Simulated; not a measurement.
# Ge2Cl6I2, a composed functional: a self-consistent calculation at fixed positions

Program: an electronic-structure code (development build), plane waves with its own PAW datasets. The cell is a known structure type with other elements put in, at an estimated volume. It was generated, and needn't be a real material.

## Input

Lengths are in Å, energies in eV and positions fractional. Keys for the starting density, mixing and convergence are left out.

```yaml
crystal:
  lattice:
    - [7.999497, 0.0, 0.0]
    - [0.0, 6.95099, 0.0]
    - [-1.634099, 0.0, 5.573741]
  atoms:
    - { symbol: Ge, position: [0.1205, 0.25, 0.0738] }
    - { symbol: Ge, position: [0.8795, 0.75, 0.9262] }
    - { symbol: Cl, position: [0.1256, 0.25, 0.6761] }
    - { symbol: Cl, position: [0.8744, 0.75, 0.3239] }
    - { symbol: Cl, position: [0.3233, 0.0062, 0.1878] }
    - { symbol: Cl, position: [0.6767, 0.5062, 0.8122] }
    - { symbol: Cl, position: [0.6767, 0.9938, 0.8122] }
    - { symbol: Cl, position: [0.3233, 0.4938, 0.1878] }
    - { symbol: I, position: [0.7057, 0.25, 0.3257] }
    - { symbol: I, position: [0.2943, 0.75, 0.6743] }
kpoints:
  mp_grid: { grid: [1, 2, 2], shift: [0, 0, 0] }
magnetization:
  spin_polarized: false
scf:
  occupations: { method: methfessel_paxton, width: 0.0556 }
hamiltonian:
  pseudopotentials: { kind: paw }
  xc: { exchange: pbesol, correlation: pbesol, exx: { coeff: 0.426 } }
basis:
  ecutwfc: 420
```

## Result

The hybrid ran on the mesh above. Its free energy and density were then corrected to a 3×3×3 mesh, by adding the change that a PBEsol run showed between the two meshes.

- Free energy: -29932.4318 eV per cell, -2993.2432 eV per atom (its zero depends on the PAW datasets)
- Valence electrons: 104
- k-points at the start of the run: 4
- Spin: not polarised

Electrons near each atom are the smooth valence density's integral over a sphere (radii in Å: Ge 1.40, Cl 1.28, I 1.40). The spheres may overlap, only waves up to 11 Å⁻¹ are summed, and the values aren't ionic charges.

| Atom | Electrons |
|---|---|
| Ge 1 | 12.68 |
| Ge 2 | 12.68 |
| Cl 3 | 6.17 |
| Cl 4 | 6.17 |
| Cl 5 | 6.15 |
| Cl 6 | 6.15 |
| Cl 7 | 6.15 |
| Cl 8 | 6.15 |
| I 9 | 14.76 |
| I 10 | 14.76 |

Long-wave Fourier components of the smooth valence density, as its integral over the cell times exp(-iG·r), in electrons:

| h k l | d, Å | Re | Im |
|---|---|---|---|
| 1 0 0 | 7.676 | 7.94 | 0.00 |
| 0 0 1 | 5.574 | 12.1 | 0.00 |
| 1 0 -1 | 5.270 | 6.48 | 0.00 |
| 1 1 0 | 5.152 | 1.68 | 0.00 |
| 1 -1 0 | 5.152 | -1.68 | 0.00 |
| 0 1 1 | 4.348 | -24.6 | 0.00 |
| 0 1 -1 | 4.348 | 24.6 | 0.00 |
| 1 1 -1 | 4.199 | -27.2 | 0.00 |
| 1 -1 -1 | 4.199 | 27.2 | 0.00 |
| 1 0 1 | 4.006 | 15.8 | 0.00 |
| 2 0 0 | 3.838 | -30.2 | 0.00 |
| 2 0 -1 | 3.682 | 5.45 | 0.00 |
| 0 2 0 | 3.475 | -34.6 | 0.00 |
| 1 1 1 | 3.471 | -15.6 | 0.00 |

This state isn't known to be the ground state.
